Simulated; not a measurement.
# O8V2W2, r2SCAN +U: a self-consistent calculation at fixed positions

Program: an electronic-structure code (development build), plane waves with its own PAW datasets. The cell is a known structure type with other elements put in, at an estimated volume. It was generated, and needn't be a real material.

## Input

Lengths are in Å, energies in eV and positions fractional. Keys for the starting density, mixing and convergence are left out.

```yaml
crystal:
  lattice:
    - [4.784802, 0.0, 0.0]
    - [0.0, 5.717938, 0.0]
    - [0.075773, 0.0, 4.933121]
  atoms:
    - { symbol: O, position: [0.2528, 0.3776, 0.108] }
    - { symbol: O, position: [0.7472, 0.3776, 0.392] }
    - { symbol: O, position: [0.7472, 0.6224, 0.892] }
    - { symbol: O, position: [0.2528, 0.6224, 0.608] }
    - { symbol: O, position: [0.21, 0.0987, 0.5568] }
    - { symbol: O, position: [0.79, 0.0987, 0.9432] }
    - { symbol: O, position: [0.79, 0.9013, 0.4432] }
    - { symbol: O, position: [0.21, 0.9013, 0.0568] }
    - { symbol: V, position: [0.5, 0.6804, 0.25], spin: 2.0 }
    - { symbol: V, position: [0.5, 0.3196, 0.75], spin: -2.0 }
    - { symbol: W, position: [0.0, 0.1815, 0.25], spin: 1.0 }
    - { symbol: W, position: [0.0, 0.8185, 0.75], spin: -1.0 }
kpoints:
  mp_grid: { grid: [4, 3, 4], shift: [0.5, 0.0, 0.5] }
magnetization:
  spin_polarized: true
scf:
  occupations: { method: methfessel_paxton, width: 0.0175 }
hamiltonian:
  pseudopotentials: { kind: paw }
  xc: r2scan
  hubbard:
    sites: [{ species: V, l: d, u_eff: 1.82 }]
    projectors: all-electron-ortho-atomic
basis:
  ecutwfc: 500
```

## Result

- Free energy: -31183.7418 eV per cell, -2598.6451 eV per atom (its zero depends on the PAW datasets)
- Energy extrapolated to zero smearing: -31183.7418 eV per cell
- Valence electrons: 102
- k-points at the start of the run: 16
- Spin: collinear
- Total spin moment of the cell: about 0.0 μB

Electrons near each atom are the smooth valence density's integral over a sphere (radii in Å: O 0.95, V 1.40, W 1.40). The spheres may overlap, only waves up to 11 Å⁻¹ are summed, and the values aren't ionic charges. The spin moments are the program's own, from other spheres that don't overlap.

| Atom | Electrons | Spin moment, μB |
|---|---|---|
| O 1 | 5.85 | 0.00 |
| O 2 | 5.85 | 0.00 |
| O 3 | 5.85 | 0.00 |
| O 4 | 5.85 | 0.00 |
| O 5 | 5.85 | 0.01 |
| O 6 | 5.85 | 0.01 |
| O 7 | 5.85 | -0.01 |
| O 8 | 5.85 | -0.01 |
| V 9 | 12.10 | 2.22 |
| V 10 | 12.10 | -2.22 |
| W 11 | 13.74 | -0.01 |
| W 12 | 13.74 | 0.01 |

Long-wave Fourier components of the smooth valence density, as its integral over the cell times exp(-iG·r), in electrons:

| h k l | d, Å | Re | Im |
|---|---|---|---|
| 0 1 0 | 5.718 | 2.03 | 0.00 |
| 1 0 0 | 4.784 | 4.40 | 0.00 |
| 0 1 1 | 3.735 | -3.31 | 0.00 |
| 0 1 -1 | 3.735 | 3.31 | 0.00 |
| 1 1 0 | 3.669 | 19.3 | 0.00 |
| 1 -1 0 | 3.669 | 19.3 | 0.00 |
| 1 1 1 | 2.961 | -26.8 | 0.00 |
| 1 -1 1 | 2.961 | 26.8 | 0.00 |
| 1 1 -1 | 2.928 | 26.1 | 0.00 |
| 1 -1 -1 | 2.928 | -26.1 | 0.00 |
| 0 2 0 | 2.859 | -13.0 | 0.00 |
| 0 2 1 | 2.474 | -4.72 | 0.00 |
| 0 2 -1 | 2.474 | 4.72 | 0.00 |
| 0 0 2 | 2.467 | -10.6 | 0.00 |

This state isn't known to be the ground state.
